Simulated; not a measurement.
# CeTbO2, PBE: a self-consistent calculation at fixed positions

Program: an electronic-structure code (development build), plane waves with its own PAW datasets. The cell is a known structure type with other elements put in, then strained and with its atoms displaced. It was generated, and needn't be a real material.

## Input

Lengths are in Å, energies in eV and positions fractional. Keys for the starting density, mixing and convergence are left out.

```yaml
crystal:
  lattice:
    - [3.505543, -0.0065, 0.008]
    - [-1.7584, 3.056532, -0.009902]
    - [-1.741164, 1.009523, 5.900839]
  atoms:
    - { symbol: Ce, position: [0.02689, 0.971065, 0.013903] }
    - { symbol: Tb, position: [0.489902, 0.522471, 0.504273] }
    - { symbol: O, position: [0.308738, 0.815776, 0.69876] }
    - { symbol: O, position: [0.760125, 0.243491, 0.313494] }
kpoints:
  mp_grid: { grid: [6, 6, 3], shift: [0.5, 0.5, 0.5] }
magnetization:
  spin_polarized: false
scf:
  occupations: { method: fermi_dirac }
  lower_state_search: "off"
hamiltonian:
  pseudopotentials: { kind: paw }
  xc: pbe
basis:
  ecutwfc: 420
```

## Result

- Free energy: -17655.1734 eV per cell, -4413.7933 eV per atom (its zero depends on the PAW datasets)
- Energy extrapolated to zero smearing: -17654.7590 eV per cell
- Valence electrons: 43
- k-points at the start of the run: 54
- Spin: not polarised

Electrons near each atom are the smooth valence density's integral over a sphere (radii in Å: Ce 1.40, Tb 1.40, O 0.95). The spheres may overlap, only waves up to 11 Å⁻¹ are summed, and the values aren't ionic charges.

| Atom | Electrons |
|---|---|
| Ce 1 | 9.41 |
| Tb 2 | 17.17 |
| O 3 | 5.65 |
| O 4 | 5.66 |

Long-wave Fourier components of the smooth valence density, as its integral over the cell times exp(-iG·r), in electrons:

| h k l | d, Å | Re | Im |
|---|---|---|---|
| 0 0 1 | 5.907 | -11.2 | -0.21 |
| 0 1 0 | 3.011 | -5.12 | 2.12 |
| 1 -1 -1 | 2.998 | -4.46 | -3.84 |
| 1 0 0 | 2.993 | -8.56 | -1.22 |
| 0 0 2 | 2.953 | 9.36 | -0.90 |
| 1 -1 0 | 2.885 | 6.35 | 1.10 |
| 0 1 1 | 2.883 | 6.93 | 0.46 |
| 1 0 -1 | 2.870 | 8.00 | 2.01 |
| 0 1 -1 | 2.518 | 19.6 | -1.28 |
| 1 0 1 | 2.506 | 20.5 | -2.37 |
| 1 -1 -2 | 2.502 | 19.0 | 2.30 |
| 1 -1 1 | 2.316 | -3.64 | -2.95 |
| 0 1 2 | 2.309 | -3.09 | 0.90 |
| 1 0 -2 | 2.303 | -1.02 | -1.82 |

This state isn't known to be the ground state.
